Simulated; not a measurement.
# Fe4O4Au4, PBE +U: a self-consistent calculation at fixed positions

Program: an electronic-structure code (development build), plane waves with its own PAW datasets. The cell is a known structure type with other elements put in, at an estimated volume. It was generated, and needn't be a real material.

## Input

Lengths are in Å, energies in eV and positions fractional. Keys for the starting density, mixing and convergence are left out.

```yaml
crystal:
  lattice:
    - [5.32708573, 0.0, 0.0]
    - [0.0, 5.32708573, 0.0]
    - [0.0, 0.0, 5.32708573]
  atoms:
    - { symbol: Fe, position: [0.307, 0.307, 0.307], spin: 4.0 }
    - { symbol: Fe, position: [0.193, 0.693, 0.807], spin: 4.0 }
    - { symbol: Fe, position: [0.807, 0.193, 0.693], spin: -4.0 }
    - { symbol: Fe, position: [0.693, 0.807, 0.193], spin: -4.0 }
    - { symbol: O, position: [0.928, 0.928, 0.928] }
    - { symbol: O, position: [0.572, 0.072, 0.428] }
    - { symbol: O, position: [0.428, 0.572, 0.072] }
    - { symbol: O, position: [0.072, 0.428, 0.572] }
    - { symbol: Au, position: [0.572, 0.572, 0.572] }
    - { symbol: Au, position: [0.928, 0.428, 0.072] }
    - { symbol: Au, position: [0.072, 0.928, 0.428] }
    - { symbol: Au, position: [0.428, 0.072, 0.928] }
kpoints:
  mp_grid: { grid: [4, 4, 4], shift: [0.5, 0.5, 0.5] }
magnetization:
  spin_polarized: true
scf:
  occupations: { method: fermi_dirac }
hamiltonian:
  pseudopotentials: { kind: paw }
  xc: pbe
  hubbard:
    projectors: all-electron-ortho-atomic
    sites: [{ species: Fe, l: d, u_eff: 2.89 }]
basis:
  ecutwfc: 420
```

## Result

- Free energy: -72772.4977 eV per cell, -6064.3748 eV per atom (its zero depends on the PAW datasets)
- Energy extrapolated to zero smearing: -72772.4598 eV per cell
- Valence electrons: 164
- k-points at the start of the run: 16
- Spin: collinear
- Total spin moment of the cell: about 0.0 μB

Electrons near each atom are the smooth valence density's integral over a sphere (radii in Å: Fe 1.40, O 0.95, Au 1.40). The spheres may overlap, only waves up to 11 Å⁻¹ are summed, and the values aren't ionic charges. The spin moments are the program's own, from other spheres that don't overlap.

| Atom | Electrons | Spin moment, μB |
|---|---|---|
| Fe 1 | 16.08 | 3.28 |
| Fe 2 | 16.08 | 3.28 |
| Fe 3 | 16.08 | -3.28 |
| Fe 4 | 16.08 | -3.28 |
| O 5 | 5.65 | -0.09 |
| O 6 | 5.65 | -0.09 |
| O 7 | 5.65 | 0.09 |
| O 8 | 5.65 | 0.09 |
| Au 9 | 18.04 | 0.02 |
| Au 10 | 18.04 | 0.02 |
| Au 11 | 18.04 | -0.02 |
| Au 12 | 18.04 | -0.02 |

Long-wave Fourier components of the smooth valence density, as its integral over the cell times exp(-iG·r), in electrons:

| h k l | d, Å | Re | Im |
|---|---|---|---|
| 0 1 1 | 3.767 | 0.00 | 2.59 |
| 0 1 -1 | 3.767 | 0.00 | 2.59 |
| 1 0 1 | 3.767 | 0.00 | 2.57 |
| 1 0 -1 | 3.767 | 0.00 | -2.57 |
| 1 1 0 | 3.767 | 0.00 | 2.58 |
| 1 -1 0 | 3.767 | 0.00 | 2.58 |
| 1 1 1 | 3.076 | -23.8 | 32.2 |
| 1 1 -1 | 3.076 | -23.8 | -32.2 |
| 1 -1 1 | 3.076 | -23.8 | -32.2 |
| 1 -1 -1 | 3.076 | -23.8 | 32.2 |
| 0 0 2 | 2.663 | 4.28 | 0.00 |
| 0 2 0 | 2.663 | 4.26 | 0.00 |
| 2 0 0 | 2.663 | 4.27 | 0.00 |
| 0 1 2 | 2.382 | 0.00 | 27.4 |

This state isn't known to be the ground state.
